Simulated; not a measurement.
# Mo2Sb4, a composed functional: a self-consistent calculation at fixed positions

Program: an electronic-structure code (development build), plane waves with its own PAW datasets. The cell is a known structure type with other elements put in, at an estimated volume. It was generated, and needn't be a real material.

## Input

Lengths are in Å, energies in eV and positions fractional. Keys for the starting density, mixing and convergence are left out.

```yaml
crystal:
  lattice:
    - [6.04275421, 0.0, 0.0]
    - [0.0, 6.89119662, 0.0]
    - [0.0, 0.0, 3.27977904]
  atoms:
    - { symbol: Mo, position: [0.0, 0.0, 0.0] }
    - { symbol: Mo, position: [0.5, 0.5, 0.5] }
    - { symbol: Sb, position: [0.1764, 0.3638, 0.0] }
    - { symbol: Sb, position: [0.8236, 0.6362, 0.0] }
    - { symbol: Sb, position: [0.6764, 0.1362, 0.5] }
    - { symbol: Sb, position: [0.3236, 0.8638, 0.5] }
kpoints:
  mp_grid: { grid: [2, 2, 4], shift: [0, 0, 0] }
magnetization:
  spin_polarized: false
scf:
  occupations: { method: fermi_dirac }
hamiltonian:
  pseudopotentials: { kind: paw }
  xc: { exchange: pbesol, correlation: pbesol, exx: { coeff: 0.263 } }
basis:
  ecutwfc: 420
```

## Result

The hybrid ran on the mesh above. Its free energy and density were then corrected to a 3×3×6 mesh, by adding the change that a PBEsol run showed between the two meshes.

- Free energy: -35569.1680 eV per cell, -5928.1947 eV per atom (its zero depends on the PAW datasets)
- Valence electrons: 88
- k-points at the start of the run: 12
- Spin: not polarised

Electrons near each atom are the smooth valence density's integral over a sphere (radii in Å: Mo 1.40, Sb 1.40). The spheres may overlap, only waves up to 11 Å⁻¹ are summed, and the values aren't ionic charges.

| Atom | Electrons |
|---|---|
| Mo 1 | 12.66 |
| Mo 2 | 12.66 |
| Sb 3 | 13.23 |
| Sb 4 | 13.23 |
| Sb 5 | 13.23 |
| Sb 6 | 13.23 |

Long-wave Fourier components of the smooth valence density, as its integral over the cell times exp(-iG·r), in electrons:

| h k l | d, Å | Re | Im |
|---|---|---|---|
| 1 1 0 | 4.543 | 7.73 | 0.00 |
| 1 -1 0 | 4.543 | 7.73 | 0.00 |
| 0 2 0 | 3.446 | 12.0 | 0.00 |
| 2 0 0 | 3.021 | -6.25 | 0.00 |
| 1 2 0 | 2.993 | 31.3 | 0.00 |
| 1 -2 0 | 2.993 | -31.3 | 0.00 |
| 0 1 1 | 2.962 | -7.79 | 0.00 |
| 0 1 -1 | 2.962 | -7.79 | 0.00 |
| 1 0 1 | 2.883 | 30.0 | 0.00 |
| 1 0 -1 | 2.883 | 30.0 | 0.00 |
| 2 1 0 | 2.767 | -19.8 | 0.00 |
| 2 -1 0 | 2.767 | 19.8 | 0.00 |
| 1 1 1 | 2.659 | -21.4 | 0.00 |
| 1 1 -1 | 2.659 | -21.4 | 0.00 |

This state isn't known to be the ground state.
